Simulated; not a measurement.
# Mg2S6P2, a composed functional: a self-consistent calculation at fixed positions

Program: an electronic-structure code (development build), plane waves with its own PAW datasets. The cell is a known structure type with other elements put in, at an estimated volume. It was generated, and needn't be a real material.

## Input

Lengths are in Å, energies in eV and positions fractional. Keys for the starting density, mixing and convergence are left out.

```yaml
crystal:
  lattice:
    - [6.143768, 0.0, 0.0]
    - [-3.071884, 5.320663, 0.0]
    - [0.0, -3.547105, 6.457797]
  atoms:
    - { symbol: Mg, position: [0.16788, 0.33576, 0.50364] }
    - { symbol: Mg, position: [0.83212, 0.66424, 0.49636] }
    - { symbol: S, position: [0.41104, 0.15724, 0.24522] }
    - { symbol: S, position: [0.08798, 0.49902, 0.24522] }
    - { symbol: S, position: [0.7462, 0.83418, 0.24522] }
    - { symbol: S, position: [0.58896, 0.84276, 0.75478] }
    - { symbol: S, position: [0.91202, 0.50098, 0.75478] }
    - { symbol: S, position: [0.2538, 0.16582, 0.75478] }
    - { symbol: P, position: [0.44516, 0.89032, 0.33548] }
    - { symbol: P, position: [0.55484, 0.10968, 0.66452] }
kpoints:
  mp_grid: { grid: [4, 4, 3], shift: [0.0, 0.5, 0.5] }
magnetization:
  spin_polarized: false
scf:
  occupations: { method: methfessel_paxton, width: 0.0372 }
  lower_state_search: "off"
hamiltonian:
  pseudopotentials: { kind: paw }
  xc: { exchange: { b88: 0.66, pbe: 0.34 }, correlation: pbe }
basis:
  ecutwfc: 420
```

## Result

- Free energy: -10799.2736 eV per cell, -1079.9274 eV per atom (its zero depends on the PAW datasets)
- Energy extrapolated to zero smearing: -10799.2736 eV per cell
- Valence electrons: 66
- k-points at the start of the run: 24
- Spin: not polarised

Electrons near each atom are the smooth valence density's integral over a sphere (radii in Å: Mg 1.40, S 1.32, P 1.39). The spheres may overlap, only waves up to 11 Å⁻¹ are summed, and the values aren't ionic charges.

| Atom | Electrons |
|---|---|
| Mg 1 | 8.94 |
| Mg 2 | 8.94 |
| S 3 | 5.39 |
| S 4 | 5.39 |
| S 5 | 5.39 |
| S 6 | 5.39 |
| S 7 | 5.39 |
| S 8 | 5.39 |
| P 9 | 5.30 |
| P 10 | 5.30 |

Long-wave Fourier components of the smooth valence density, as the integral over the cell of the density times exp(-iG·r), in electrons:

| h k l | d, Å | Re | Im |
|---|---|---|---|
| 0 0 1 | 6.458 | -20.9 | 0.00 |
| 0 1 -1 | 5.131 | 1.89 | 0.00 |
| 1 0 0 | 5.131 | 1.89 | 0.00 |
| 1 -1 0 | 5.131 | 1.89 | 0.00 |
| 0 1 0 | 4.663 | -3.22 | 0.00 |
| 1 0 -1 | 4.663 | -3.22 | 0.00 |
| 1 -1 1 | 4.663 | -3.22 | 0.00 |
| 0 1 -2 | 3.582 | -6.61 | 0.00 |
| 1 0 1 | 3.582 | -6.61 | 0.00 |
| 1 -1 -1 | 3.582 | -6.61 | 0.00 |
| 0 0 2 | 3.229 | -4.57 | 0.00 |
| 0 1 1 | 3.132 | 8.26 | 0.00 |
| 1 0 -2 | 3.132 | 8.26 | 0.00 |
| 1 -1 2 | 3.132 | 8.26 | 0.00 |

This state isn't known to be the ground state.
